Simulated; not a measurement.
# In, BLYP with spin-orbit coupling: a self-consistent calculation at fixed positions

Program: an electronic-structure code (development build), plane waves with its own PAW datasets. The cell is a known structure type with other elements put in, then strained and with its atoms displaced. It was generated, and needn't be a real material.

## Input

Lengths are in Å, energies in eV and positions fractional. Keys for the starting density, mixing and convergence are left out.

```yaml
crystal:
  lattice:
    - [-0.023195, 2.330045, 2.307084]
    - [2.358246, -0.04765, 2.331538]
    - [2.336671, 2.332925, -0.026075]
  atoms:
    - { symbol: In, position: [0.004109, 0.994622, 0.923915] }
kpoints:
  mp_grid: { grid: [7, 7, 7], shift: [0.5, 0.0, 0.5] }
magnetization:
  noncollinear: true
  spin_orbit: true
scf:
  occupations: { method: fermi_dirac, width: 0.0595 }
hamiltonian:
  pseudopotentials: { kind: paw_fr }
  xc: blyp
basis:
  ecutwfc: 420
```

## Result

- Free energy: -5615.6644 eV per cell, -5615.6644 eV per atom (its zero depends on the PAW datasets)
- Energy extrapolated to zero smearing: -5615.6597 eV per cell
- Valence electrons: 13
- k-points at the start of the run: 172
- Spin: spinor wavefunctions, with every site's spin moment under 0.01 μB

Electrons near each atom are the smooth valence density's integral over a sphere (radii in Å: In 1.40). The spheres may overlap, only waves up to 11 Å⁻¹ are summed, and the values aren't ionic charges.

| Atom | Electrons |
|---|---|
| In 1 | 11.44 |

Long-wave Fourier components of the smooth valence density, as its integral over the cell times exp(-iG·r), in electrons:

| h k l | d, Å | Re | Im |
|---|---|---|---|
| 0 1 0 | 2.748 | 6.96 | 0.23 |
| 0 0 1 | 2.715 | 6.10 | 3.16 |
| 1 0 0 | 2.710 | 6.85 | -0.18 |
| 1 1 1 | 2.675 | 5.98 | 3.16 |
| 0 1 1 | 2.359 | 5.12 | 2.88 |
| 1 0 1 | 2.355 | 5.28 | 2.56 |
| 1 1 0 | 2.332 | 5.79 | 0.05 |
| 1 -1 0 | 1.683 | 3.55 | -0.21 |
| 0 1 -1 | 1.675 | 3.19 | -1.52 |
| 1 0 -1 | 1.659 | 3.03 | -1.67 |
| 1 2 1 | 1.657 | 3.00 | 1.72 |
| 1 1 2 | 1.651 | 1.96 | 2.82 |
| 2 1 1 | 1.639 | 3.03 | 1.50 |
| 1 -1 1 | 1.435 | 2.31 | 1.03 |

This state isn't known to be the ground state.
